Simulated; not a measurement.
# Tb3Pd9, PBE: a self-consistent calculation at fixed positions

Program: an electronic-structure code (development build), plane waves with its own PAW datasets. The cell is a slab in vacuum. It was generated, and needn't be a real material.

## Input

Lengths are in Å, energies in eV and positions fractional. Keys for the starting density, mixing and convergence are left out.

```yaml
crystal:
  lattice:
    - [6.124286, 0.0, 0.0]
    - [0.016281, 4.072336, 0.0]
    - [0.0, 0.0, 18.284692]
  atoms:
    - { symbol: Tb, position: [0.616763, 0.024133, 0.126086] }
    - { symbol: Tb, position: [0.126601, 0.978824, 0.269534] }
    - { symbol: Tb, position: [0.575009, 0.955432, 0.433788] }
    - { symbol: Pd, position: [0.873609, 0.542688, 0.038703] }
    - { symbol: Pd, position: [0.350282, 0.509271, 0.200013] }
    - { symbol: Pd, position: [0.877538, 0.478819, 0.358746] }
    - { symbol: Pd, position: [0.128268, 0.006347, 0.122966] }
    - { symbol: Pd, position: [0.608549, 0.01147, 0.286546] }
    - { symbol: Pd, position: [0.086145, 0.957111, 0.441155] }
    - { symbol: Pd, position: [0.378215, 0.504471, 0.032741] }
    - { symbol: Pd, position: [0.914827, 0.457167, 0.190139] }
    - { symbol: Pd, position: [0.350203, 0.474251, 0.358857] }
kpoints:
  mp_grid: { grid: [3, 5, 1], shift: [0.5, 0.0, 0.0] }
magnetization:
  spin_polarized: false
scf:
  occupations: { method: fermi_dirac }
  lower_state_search: "off"
hamiltonian:
  pseudopotentials: { kind: paw }
  xc: pbe
basis:
  ecutwfc: 420
```

## Result

- Free energy: -92574.5778 eV per cell, -7714.5481 eV per atom (its zero depends on the PAW datasets)
- Energy extrapolated to zero smearing: -92573.1996 eV per cell
- Valence electrons: 219
- k-points at the start of the run: 8
- Spin: not polarised

Electrons near each atom are the smooth valence density's integral over a sphere (radii in Å: Tb 1.40, Pd 1.40). The spheres may overlap, only waves up to 11 Å⁻¹ are summed, and the values aren't ionic charges.

| Atom | Electrons |
|---|---|
| Tb 1 | 16.89 |
| Tb 2 | 17.06 |
| Tb 3 | 16.91 |
| Pd 4 | 17.07 |
| Pd 5 | 17.35 |
| Pd 6 | 17.19 |
| Pd 7 | 17.30 |
| Pd 8 | 17.24 |
| Pd 9 | 17.11 |
| Pd 10 | 17.03 |
| Pd 11 | 17.37 |
| Pd 12 | 17.28 |

Long-wave Fourier components of the smooth valence density, as its integral over the cell times exp(-iG·r), in electrons:

| h k l | d, Å | Re | Im |
|---|---|---|---|
| 0 0 1 | 18.285 | 10.1 | -144 |
| 0 0 2 | 9.142 | -10.3 | -1.28 |
| 1 0 0 | 6.124 | 3.42 | -9.44 |
| 0 0 3 | 6.095 | 7.21 | -44.1 |
| 1 0 1 | 5.807 | -5.99 | -3.26 |
| 1 0 -1 | 5.807 | 9.16 | 3.11 |
| 1 0 2 | 5.088 | -3.80 | -0.48 |
| 1 0 -2 | 5.088 | -0.64 | 10.5 |
| 0 0 4 | 4.571 | -11.0 | 4.48 |
| 1 0 3 | 4.320 | -2.45 | 5.26 |
| 1 0 -3 | 4.320 | -13.1 | 3.51 |
| 0 1 0 | 4.072 | -0.14 | 2.84 |
| 0 1 1 | 3.975 | -31.3 | -7.18 |
| 0 1 -1 | 3.975 | -25.3 | 0.39 |

This state isn't known to be the ground state.
